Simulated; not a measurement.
# La4As2Sb4, PBE with spin-orbit coupling: a self-consistent calculation at fixed positions

Program: an electronic-structure code (development build), plane waves with its own PAW datasets. The cell is a known structure type with other elements put in, at an estimated volume. It was generated, and needn't be a real material.

## Input

Lengths are in Å, energies in eV and positions fractional. Keys for the starting density, mixing and convergence are left out.

```yaml
crystal:
  lattice:
    - [4.841353, 0.0, 0.0]
    - [2.420677, -9.129427, 0.0]
    - [0.0, 0.0, -7.524518]
  atoms:
    - { symbol: La, position: [0.30247, 0.39506, 0.47018] }
    - { symbol: La, position: [0.69753, 0.60494, 0.97018] }
    - { symbol: La, position: [0.47879, 0.04242, 0.77876] }
    - { symbol: La, position: [0.52121, 0.95758, 0.27876] }
    - { symbol: As, position: [0.09896, 0.80208, 0.60448] }
    - { symbol: As, position: [0.90104, 0.19792, 0.10448] }
    - { symbol: Sb, position: [0.06721, 0.86558, 0.0] }
    - { symbol: Sb, position: [0.93279, 0.13442, 0.5] }
    - { symbol: Sb, position: [0.32152, 0.35696, 0.98907] }
    - { symbol: Sb, position: [0.67848, 0.64304, 0.48907] }
kpoints:
  mp_grid: { grid: [4, 2, 3], shift: [0.5, 0.0, 0.5] }
magnetization:
  noncollinear: true
  spin_orbit: true
scf:
  occupations: { method: fermi_dirac }
hamiltonian:
  pseudopotentials: { kind: paw_fr }
  xc: pbe
basis:
  ecutwfc: 420
```

## Result

- Free energy: -60688.1264 eV per cell, -6068.8126 eV per atom (its zero depends on the PAW datasets)
- Energy extrapolated to zero smearing: -60687.9784 eV per cell
- Valence electrons: 134
- k-points at the start of the run: 8
- Spin: spinor wavefunctions, with every site's spin moment under 0.01 μB

Electrons near each atom are the smooth valence density's integral over a sphere (radii in Å: La 1.40, As 1.40, Sb 1.40). The spheres may overlap, only waves up to 11 Å⁻¹ are summed, and the values aren't ionic charges.

| Atom | Electrons |
|---|---|
| La 1 | 8.12 |
| La 2 | 8.12 |
| La 3 | 8.20 |
| La 4 | 8.20 |
| As 5 | 13.77 |
| As 6 | 13.77 |
| Sb 7 | 13.16 |
| Sb 8 | 13.16 |
| Sb 9 | 13.10 |
| Sb 10 | 13.10 |

Long-wave Fourier components of the smooth valence density, as its integral over the cell times exp(-iG·r), in electrons:

| h k l | d, Å | Re | Im |
|---|---|---|---|
| 0 1 0 | 9.129 | 13.7 | 0.00 |
| 0 1 1 | 5.806 | -11.6 | -11.9 |
| 0 1 -1 | 5.806 | 11.6 | -11.9 |
| 1 1 0 | 4.680 | 13.6 | 0.00 |
| 1 0 0 | 4.680 | 13.6 | 0.00 |
| 0 2 0 | 4.565 | -12.7 | 0.00 |
| 1 1 1 | 3.974 | -9.15 | 7.11 |
| 1 1 -1 | 3.974 | 9.15 | 7.11 |
| 1 0 1 | 3.974 | 9.15 | -7.11 |
| 1 0 -1 | 3.974 | -9.15 | -7.11 |
| 0 2 1 | 3.903 | -2.18 | 19.2 |
| 0 2 -1 | 3.903 | 2.18 | 19.2 |
| 1 2 0 | 3.789 | 19.0 | 0.00 |
| 1 -1 0 | 3.789 | 19.1 | 0.00 |

This state isn't known to be the ground state.
